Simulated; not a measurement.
# AlS8Mo4, a composed functional: a self-consistent calculation at fixed positions

Program: an electronic-structure code (development build), plane waves with its own PAW datasets. The cell matches entry 8104190 of the Crystallography Open Database, at 1.048 times its volume per atom.

## Input

Lengths are in Å, energies in eV and positions fractional. Keys for the starting density, mixing and convergence are left out.

```yaml
crystal:
  lattice:
    - [0.0, 4.93638011, 4.93638011]
    - [4.93638011, 0.0, 4.93638011]
    - [4.93638011, 4.93638011, 0.0]
  atoms:
    - { symbol: Al, position: [0.0, 0.0, 0.0] }
    - { symbol: S, position: [0.6345, 0.6345, 0.6345] }
    - { symbol: S, position: [0.0965, 0.6345, 0.6345] }
    - { symbol: S, position: [0.6345, 0.6345, 0.0965] }
    - { symbol: S, position: [0.6345, 0.0965, 0.6345] }
    - { symbol: S, position: [0.1337, 0.1337, 0.1337] }
    - { symbol: S, position: [0.5989, 0.1337, 0.1337] }
    - { symbol: S, position: [0.1337, 0.1337, 0.5989] }
    - { symbol: S, position: [0.1337, 0.5989, 0.1337] }
    - { symbol: Mo, position: [0.3972, 0.3972, 0.3972] }
    - { symbol: Mo, position: [0.8084, 0.3972, 0.3972] }
    - { symbol: Mo, position: [0.3972, 0.3972, 0.8084] }
    - { symbol: Mo, position: [0.3972, 0.8084, 0.3972] }
kpoints:
  mp_grid: { grid: [3, 3, 3], shift: [0.0, 0.0, 0.0] }
magnetization:
  spin_polarized: false
scf:
  occupations: { method: fermi_dirac }
  lower_state_search: "off"
hamiltonian:
  pseudopotentials: { kind: paw }
  xc: { exchange: r2scan, correlation: pbe }
basis:
  ecutwfc: 500
```

## Result

- Free energy: -27669.0211 eV per cell, -2128.3862 eV per atom (its zero depends on the PAW datasets)
- Energy extrapolated to zero smearing: -27668.9031 eV per cell
- Valence electrons: 107
- k-points at the start of the run: 4
- Spin: not polarised

Electrons near each atom are the smooth valence density's integral over a sphere (radii in Å: Al 1.40, S 1.32, Mo 1.40). The spheres may overlap, only waves up to 11 Å⁻¹ are summed, and the values aren't ionic charges.

| Atom | Electrons |
|---|---|
| Al 1 | 2.36 |
| S 2 | 5.54 |
| S 3 | 5.54 |
| S 4 | 5.54 |
| S 5 | 5.54 |
| S 6 | 5.48 |
| S 7 | 5.48 |
| S 8 | 5.48 |
| S 9 | 5.48 |
| Mo 10 | 12.72 |
| Mo 11 | 12.72 |
| Mo 12 | 12.72 |
| Mo 13 | 12.72 |

Long-wave Fourier components of the smooth valence density, as its integral over the cell times exp(-iG·r), in electrons:

| h k l | d, Å | Re | Im |
|---|---|---|---|
| 0 0 1 | 5.700 | -21.8 | -9.94 |
| 0 1 0 | 5.700 | -21.8 | -9.94 |
| 1 0 0 | 5.700 | -21.8 | -9.94 |
| 1 1 1 | 5.700 | -21.8 | 9.94 |
| 0 1 1 | 4.936 | 9.64 | 0.00 |
| 1 0 1 | 4.936 | 9.64 | 0.00 |
| 1 1 0 | 4.936 | 9.64 | 0.00 |
| 1 1 2 | 3.490 | 3.76 | 0.00 |
| 1 -1 0 | 3.490 | 3.76 | 0.00 |
| 0 1 -1 | 3.490 | 3.76 | 0.00 |
| 1 0 -1 | 3.490 | 3.76 | 0.00 |
| 1 2 1 | 3.490 | 3.76 | 0.00 |
| 2 1 1 | 3.490 | 3.76 | 0.00 |
| 0 1 2 | 2.977 | 7.23 | -10.4 |

This state isn't known to be the ground state.
